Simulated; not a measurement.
# TiS2Li, PBE with spin-orbit coupling: a self-consistent calculation at fixed positions

Program: an electronic-structure code (development build), plane waves with its own PAW datasets. The cell is strained, with displaced atoms. It was generated, and needn't be a real material.

## Input

Lengths are in Å, energies in eV and positions fractional. Keys for the starting density, mixing and convergence are left out.

```yaml
crystal:
  lattice:
    - [1.668289, 2.819145, -0.060086]
    - [-1.765782, 2.875432, -0.003081]
    - [-0.101979, -0.065241, 6.360195]
  atoms:
    - { symbol: Ti, position: [0.953328, 0.995175, 0.994063], spin: 1, spin_axis: [-0.01603, -0.01026, 0.99982] }
    - { symbol: S, position: [0.359423, 0.354319, 0.236415] }
    - { symbol: S, position: [0.651324, 0.676372, 0.762852] }
    - { symbol: Li, position: [0.016772, 0.97874, 0.493323] }
kpoints:
  mp_grid: { grid: [6, 6, 3], shift: [0.5, 0.5, 0.0] }
magnetization:
  noncollinear: true
  spin_orbit: true
scf:
  occupations: { method: fermi_dirac }
hamiltonian:
  pseudopotentials: { kind: paw_fr }
  xc: pbe
basis:
  ecutwfc: 420
```

## Result

- Free energy: -4514.0867 eV per cell, -1128.5217 eV per atom (its zero depends on the PAW datasets)
- Energy extrapolated to zero smearing: -4514.0506 eV per cell
- Valence electrons: 27
- k-points at the start of the run: 108
- Spin: spinor wavefunctions, with every site's spin moment under 0.01 μB

Electrons near each atom are the smooth valence density's integral over a sphere (radii in Å: Ti 1.40, S 1.32, Li 1.40). The spheres may overlap, only waves up to 11 Å⁻¹ are summed, and the values aren't ionic charges.

| Atom | Electrons |
|---|---|
| Ti 1 | 11.14 |
| S 2 | 5.48 |
| S 3 | 5.52 |
| Li 4 | 2.84 |

Long-wave Fourier components of the smooth valence density, as its integral over the cell times exp(-iG·r), in electrons:

| h k l | d, Å | Re | Im |
|---|---|---|---|
| 0 0 1 | 6.356 | 8.75 | 0.28 |
| 0 0 2 | 3.178 | 3.64 | 0.71 |
| 0 1 0 | 2.984 | 6.32 | 0.75 |
| 1 0 0 | 2.895 | 5.53 | 1.97 |
| 1 1 0 | 2.846 | 6.74 | 2.52 |
| 0 1 1 | 2.719 | 1.04 | 0.53 |
| 0 1 -1 | 2.683 | 8.31 | -0.55 |
| 1 0 -1 | 2.675 | 7.81 | 1.84 |
| 1 1 -1 | 2.619 | 0.63 | 2.41 |
| 1 0 1 | 2.597 | 1.03 | 2.33 |
| 1 1 1 | 2.576 | 7.72 | 1.69 |
| 0 1 2 | 2.194 | 7.72 | 0.82 |
| 1 0 -2 | 2.183 | 8.47 | 0.77 |
| 0 1 -2 | 2.157 | 8.30 | -0.32 |

This state isn't known to be the ground state.
